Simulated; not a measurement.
# Ti2O4, r2SCAN +U with spin-orbit coupling: a self-consistent calculation at fixed positions

Program: an electronic-structure code (development build), plane waves with its own PAW datasets. The cell is strained, with displaced atoms. It was generated, and needn't be a real material.

## Input

Lengths are in Å, energies in eV and positions fractional. Keys for the starting density, mixing and convergence are left out.

```yaml
crystal:
  lattice:
    - [-1.85224154, 1.87829517, 4.87037893]
    - [1.93360485, -1.97526859, 4.94126356]
    - [1.94941932, 2.07244637, -4.90892357]
  atoms:
    - { symbol: Ti, position: [0.00814949, 0.98375918, 0.01247885], spin: 1, spin_axis: [0.34358, 0.36526, -0.86518] }
    - { symbol: Ti, position: [0.74118829, 0.24972729, 0.50534792], spin: 1, spin_axis: [0.34358, 0.36526, -0.86518] }
    - { symbol: O, position: [0.18041403, 0.1888355, 0.98749909] }
    - { symbol: O, position: [0.92461878, 0.4142377, 0.50390037] }
    - { symbol: O, position: [0.56316704, 0.05916562, 0.48541825] }
    - { symbol: O, position: [0.82060425, 0.8384919, 0.00711212] }
kpoints:
  mp_grid: { grid: [5, 5, 6], shift: [0.0, 0.5, 0.5] }
magnetization:
  noncollinear: true
  spin_orbit: true
scf:
  occupations: { method: fermi_dirac, width: 0.0233 }
hamiltonian:
  pseudopotentials: { kind: paw_fr }
  xc: r2scan
  hubbard:
    projectors: all-electron-ortho-atomic
    sites: [{ species: Ti, l: d, u_eff: 1.39 }]
basis:
  ecutwfc: 500
```

## Result

- Free energy: -7284.6105 eV per cell, -1214.1018 eV per atom (its zero depends on the PAW datasets)
- Energy extrapolated to zero smearing: -7284.6105 eV per cell
- Valence electrons: 48
- k-points at the start of the run: 150
- Spin: spinor wavefunctions, with every site's spin moment under 0.01 μB

Electrons near each atom are the smooth valence density's integral over a sphere (radii in Å: Ti 1.40, O 0.95). The spheres may overlap, only waves up to 11 Å⁻¹ are summed, and the values aren't ionic charges.

| Atom | Electrons |
|---|---|
| Ti 1 | 12.29 |
| Ti 2 | 12.53 |
| O 3 | 5.77 |
| O 4 | 5.90 |
| O 5 | 5.86 |
| O 6 | 5.97 |

Eigenvalues of the Hubbard occupation matrices (spin and orbital together):

- Ti 1 3d: 0.10 0.10 0.17 0.17 0.21 0.21 0.25 0.25 0.34 0.34
- Ti 2 3d: 0.12 0.12 0.19 0.19 0.20 0.20 0.24 0.24 0.34 0.34

Long-wave Fourier components of the smooth valence density, as its integral over the cell times exp(-iG·r), in electrons:

| h k l | d, Å | Re | Im |
|---|---|---|---|
| 1 1 -1 | 4.905 | -0.90 | 1.69 |
| 0 1 -1 | 3.687 | 11.5 | 14.1 |
| 1 0 0 | 3.636 | 11.7 | 11.8 |
| 0 1 0 | 3.629 | 12.9 | -12.1 |
| 1 0 -1 | 3.586 | 12.4 | -12.6 |
| 0 0 1 | 2.838 | -0.02 | -0.47 |
| 1 -1 0 | 2.700 | -0.10 | -0.29 |
| 1 2 -2 | 2.543 | -1.95 | 5.35 |
| 1 2 -1 | 2.522 | -0.89 | 1.18 |
| 2 1 -1 | 2.493 | -1.65 | 3.07 |
| 2 1 -2 | 2.479 | -1.77 | 0.02 |
| 1 1 -2 | 2.458 | 2.29 | 2.46 |
| 1 1 0 | 2.454 | 2.37 | 0.48 |
| 2 2 -2 | 2.452 | 8.07 | 2.34 |

This state isn't known to be the ground state.
